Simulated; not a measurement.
# Co4Si2O8, r2SCAN: a self-consistent calculation at fixed positions

Program: an electronic-structure code (development build), plane waves with its own PAW datasets. The cell is a known structure type with other elements put in, at an estimated volume. It was generated, and needn't be a real material.

## Input

Lengths are in Å, energies in eV and positions fractional. Keys for the starting density, mixing and convergence are left out.

```yaml
crystal:
  lattice:
    - [0.0, 4.1068991, 4.1068991]
    - [4.1068991, 0.0, 4.1068991]
    - [4.1068991, 4.1068991, 0.0]
  atoms:
    - { symbol: Co, position: [0.5, 0.5, 0.5] }
    - { symbol: Co, position: [0.0, 0.5, 0.5] }
    - { symbol: Co, position: [0.5, 0.5, 0.0] }
    - { symbol: Co, position: [0.5, 0.0, 0.5] }
    - { symbol: Si, position: [0.125, 0.125, 0.125] }
    - { symbol: Si, position: [0.875, 0.875, 0.875] }
    - { symbol: O, position: [0.2409, 0.2409, 0.2409] }
    - { symbol: O, position: [0.2227, 0.7591, 0.7591] }
    - { symbol: O, position: [0.2409, 0.2409, 0.7773] }
    - { symbol: O, position: [0.7591, 0.2227, 0.7591] }
    - { symbol: O, position: [0.7773, 0.2409, 0.2409] }
    - { symbol: O, position: [0.7591, 0.7591, 0.7591] }
    - { symbol: O, position: [0.2409, 0.7773, 0.2409] }
    - { symbol: O, position: [0.7591, 0.7591, 0.2227] }
kpoints:
  mp_grid: { grid: [4, 4, 4], shift: [0.0, 0.0, 0.0] }
magnetization:
  spin_polarized: false
scf:
  occupations: { method: fermi_dirac }
  lower_state_search: "off"
hamiltonian:
  pseudopotentials: { kind: paw }
  xc: r2scan
basis:
  ecutwfc: 500
```

## Result

- Free energy: -26352.6275 eV per cell, -1882.3305 eV per atom (its zero depends on the PAW datasets)
- Energy extrapolated to zero smearing: -26352.3298 eV per cell
- Valence electrons: 124
- k-points at the start of the run: 8
- Spin: not polarised

Electrons near each atom are the smooth valence density's integral over a sphere (radii in Å: Co 1.39, Si 1.40, O 0.95). The spheres may overlap, only waves up to 11 Å⁻¹ are summed, and the values aren't ionic charges.

| Atom | Electrons |
|---|---|
| Co 1 | 16.47 |
| Co 2 | 16.47 |
| Co 3 | 16.47 |
| Co 4 | 16.47 |
| Si 5 | 6.85 |
| Si 6 | 6.85 |
| O 7 | 5.82 |
| O 8 | 5.82 |
| O 9 | 5.82 |
| O 10 | 5.82 |
| O 11 | 5.82 |
| O 12 | 5.82 |
| O 13 | 5.82 |
| O 14 | 5.82 |

Long-wave Fourier components of the smooth valence density, as its integral over the cell times exp(-iG·r), in electrons:

| h k l | d, Å | Re | Im |
|---|---|---|---|
| 0 0 1 | 4.742 | -22.7 | 0.00 |
| 0 1 0 | 4.742 | -22.7 | 0.00 |
| 1 0 0 | 4.742 | -22.7 | 0.00 |
| 1 1 1 | 4.742 | 22.7 | 0.00 |
| 0 1 -1 | 2.904 | 2.03 | 0.00 |
| 1 0 -1 | 2.904 | 2.03 | 0.00 |
| 1 1 2 | 2.904 | -2.03 | 0.00 |
| 1 2 1 | 2.904 | -2.03 | 0.00 |
| 1 -1 0 | 2.904 | 2.03 | 0.00 |
| 2 1 1 | 2.904 | -2.03 | 0.00 |
| 0 1 2 | 2.477 | -24.1 | 0.00 |
| 0 2 1 | 2.477 | -24.1 | 0.00 |
| 1 0 2 | 2.477 | -24.1 | 0.00 |
| 1 -1 1 | 2.477 | 24.1 | 0.00 |

This state isn't known to be the ground state.
